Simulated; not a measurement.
# Ir2, a composed functional: a self-consistent calculation at fixed positions

Program: an electronic-structure code (development build), plane waves with its own PAW datasets. The cell is a known structure type with other elements put in, then strained and with its atoms displaced. It was generated, and needn't be a real material.

## Input

Lengths are in Å, energies in eV and positions fractional. Keys for the starting density, mixing and convergence are left out.

```yaml
crystal:
  lattice:
    - [1.380311, 2.393858, 0.009482]
    - [-1.37294, 2.389603, 0.002793]
    - [0.010562, 0.011191, 4.348862]
  atoms:
    - { symbol: Ir, position: [0.17056, 0.466277, 0.277053] }
    - { symbol: Ir, position: [0.549402, 0.715442, 0.726083] }
kpoints:
  mp_grid: { grid: [5, 5, 3], shift: [0, 0, 0] }
magnetization:
  spin_polarized: false
scf:
  occupations: { method: fermi_dirac }
hamiltonian:
  pseudopotentials: { kind: paw }
  xc: { exchange: pbesol, correlation: pbesol, exx: { coeff: 0.385 } }
basis:
  ecutwfc: 420
```

## Result

The hybrid ran on the mesh above. Its free energy and density were then corrected to a 7×7×4 mesh, by adding the change that a PBEsol run showed between the two meshes.

- Free energy: -23710.4939 eV per cell, -11855.2469 eV per atom (its zero depends on the PAW datasets)
- Valence electrons: 34
- k-points at the start of the run: 38
- Spin: not polarised

Electrons near each atom are the smooth valence density's integral over a sphere (radii in Å: Ir 1.40). The spheres may overlap, only waves up to 11 Å⁻¹ are summed, and the values aren't ionic charges.

| Atom | Electrons |
|---|---|
| Ir 1 | 16.30 |
| Ir 2 | 16.30 |

Long-wave Fourier components of the smooth valence density, as its integral over the cell times exp(-iG·r), in electrons:

| h k l | d, Å | Re | Im |
|---|---|---|---|
| 0 0 1 | 4.349 | -4.15 | 0.04 |
| 1 1 0 | 2.392 | -5.62 | -1.79 |
| 1 0 0 | 2.389 | -3.56 | -4.30 |
| 0 1 0 | 2.383 | -8.94 | 5.74 |
| 0 0 2 | 2.174 | -12.3 | 0.24 |
| 1 1 1 | 2.100 | 11.4 | 3.51 |
| 1 0 1 | 2.100 | -6.78 | -8.04 |
| 0 1 -1 | 2.091 | 8.36 | -5.25 |
| 1 1 -1 | 2.091 | -9.79 | -3.23 |
| 0 1 1 | 2.088 | -5.88 | 3.85 |
| 1 0 -1 | 2.088 | 7.48 | 9.23 |
| 1 0 2 | 1.614 | 3.00 | 3.49 |
| 1 1 2 | 1.613 | 0.54 | 0.16 |
| 0 1 -2 | 1.607 | 2.62 | -1.61 |

This state isn't known to be the ground state.
